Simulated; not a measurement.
# GeH4, a composed functional: a self-consistent calculation at fixed positions

Program: an electronic-structure code (development build), plane waves with its own PAW datasets. The system is an isolated atom, molecule or cluster in a periodic box.

## Input

Lengths are in Å, energies in eV and positions fractional. Keys for the starting density, mixing and convergence are left out.

```yaml
crystal:
  lattice:
    - [12.168374, 0.0, 0.0]
    - [0.0, 12.016566, 0.0]
    - [0.0, 0.0, 12.344845]
  atoms:
    - { symbol: Ge, position: [0.514720439, 0.466591638, 0.484483051] }
    - { symbol: H, position: [0.411814422, 0.417016952, 0.479943117] }
    - { symbol: H, position: [0.588185578, 0.418974852, 0.405927476] }
    - { symbol: H, position: [0.573061407, 0.444774152, 0.594072524] }
    - { symbol: H, position: [0.50465048, 0.582983048, 0.466691734] }
kpoints:
  mp_grid: { grid: [1, 1, 1], shift: [0.0, 0.0, 0.0] }
magnetization:
  spin_polarized: false
scf:
  occupations: { method: fermi_dirac }
  lower_state_search: "off"
hamiltonian:
  pseudopotentials: { kind: paw }
  xc: { exchange: r2scan, correlation: pbesol }
basis:
  ecutwfc: 500
```

## Result

- Free energy: -4372.2421 eV per cell, -874.4484 eV per atom (its zero depends on the PAW datasets)
- Energy extrapolated to zero smearing: -4372.2421 eV per cell
- Valence electrons: 18
- k-points at the start of the run: 1
- Spin: not polarised

Electrons near each atom are the smooth valence density's integral over a sphere (radii in Å: Ge 1.40, H 0.66). The spheres may overlap, only waves up to 11 Å⁻¹ are summed, and the values aren't ionic charges.

| Atom | Electrons |
|---|---|
| Ge 1 | 13.93 |
| H 2 | 0.80 |
| H 3 | 0.77 |
| H 4 | 0.69 |
| H 5 | 0.78 |

Long-wave Fourier components of the smooth valence density, as its integral over the cell times exp(-iG·r), in electrons:

| h k l | d, Å | Re | Im |
|---|---|---|---|
| 0 0 1 | 12.345 | -17.1 | -1.64 |
| 1 0 0 | 12.168 | -17.1 | 1.74 |
| 0 1 0 | 12.017 | -16.8 | -3.65 |
| 1 0 1 | 8.666 | 16.3 | 0.02 |
| 1 0 -1 | 8.666 | 16.1 | -3.07 |
| 0 1 1 | 8.611 | 15.6 | 4.89 |
| 0 1 -1 | 8.611 | 16.2 | 1.92 |
| 1 1 0 | 8.550 | 16.3 | 1.72 |
| 1 -1 0 | 8.550 | 15.5 | -5.00 |
| 1 1 1 | 7.029 | -15.3 | -3.16 |
| 1 1 -1 | 7.029 | -15.7 | -0.24 |
| 1 -1 1 | 7.029 | -15.2 | 3.24 |
| 1 -1 -1 | 7.029 | -14.5 | 5.96 |
| 0 0 2 | 6.172 | 14.7 | 3.03 |

This state isn't known to be the ground state.
